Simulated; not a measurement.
# V2Br4, r2SCANh: a self-consistent calculation at fixed positions

Program: an electronic-structure code (development build), plane waves with its own PAW datasets. The cell is a known structure type with other elements put in, then strained and with its atoms displaced. It was generated, and needn't be a real material.

## Input

Lengths are in Å, energies in eV and positions fractional. Keys for the starting density, mixing and convergence are left out.

```yaml
crystal:
  lattice:
    - [4.328957, -0.007744, 0.033899]
    - [-0.006761, 3.886561, 0.091508]
    - [0.070936, 0.219343, 9.16316]
  atoms:
    - { symbol: V, position: [0.03358, 0.540612, 0.108239] }
    - { symbol: V, position: [0.496616, 0.006, 0.894817] }
    - { symbol: Br, position: [0.025621, 0.984591, 0.326822] }
    - { symbol: Br, position: [0.470022, 0.504501, 0.676477] }
    - { symbol: Br, position: [0.967857, 0.985383, 0.951766] }
    - { symbol: Br, position: [0.518556, 0.504385, 0.048878] }
kpoints:
  mp_grid: { grid: [3, 3, 1], shift: [0, 0, 0] }
magnetization:
  spin_polarized: false
scf:
  occupations: { method: fermi_dirac }
hamiltonian:
  pseudopotentials: { kind: paw }
  xc: r2scanh
basis:
  ecutwfc: 500
```

## Result

The hybrid ran on the mesh above. Its free energy and density were then corrected to a 4×5×2 mesh, by adding the change that an r2SCAN run showed between the two meshes.

- Free energy: -17001.2515 eV per cell, -2833.5419 eV per atom (its zero depends on the PAW datasets)
- Valence electrons: 54
- k-points at the start of the run: 5
- Spin: not polarised

Electrons near each atom are the smooth valence density's integral over a sphere (radii in Å: V 1.40, Br 1.40). The spheres may overlap, only waves up to 11 Å⁻¹ are summed, and the values aren't ionic charges.

| Atom | Electrons |
|---|---|
| V 1 | 12.67 |
| V 2 | 12.67 |
| Br 3 | 6.04 |
| Br 4 | 6.04 |
| Br 5 | 6.83 |
| Br 6 | 6.75 |

Long-wave Fourier components of the smooth valence density, as the integral over the cell of the density times exp(-iG·r), in electrons:

| h k l | d, Å | Re | Im |
|---|---|---|---|
| 0 0 1 | 9.155 | 25.2 | -0.14 |
| 0 0 2 | 4.577 | 6.85 | -0.02 |
| 1 0 0 | 4.329 | -0.30 | -2.53 |
| 1 0 1 | 3.937 | -1.61 | -16.8 |
| 1 0 -1 | 3.890 | 0.72 | 16.9 |
| 0 1 0 | 3.883 | 0.29 | 3.15 |
| 0 1 1 | 3.638 | 2.19 | 8.58 |
| 0 1 -1 | 3.515 | -1.55 | -4.91 |
| 1 0 2 | 3.170 | -2.18 | -7.25 |
| 1 0 -2 | 3.121 | 1.50 | 9.38 |
| 0 0 3 | 3.051 | 2.41 | 0.00 |
| 0 1 2 | 3.033 | 2.65 | 24.6 |
| 1 -1 0 | 2.896 | -5.90 | -0.90 |
| 0 1 -2 | 2.894 | -1.59 | -22.3 |

This state isn't known to be the ground state.
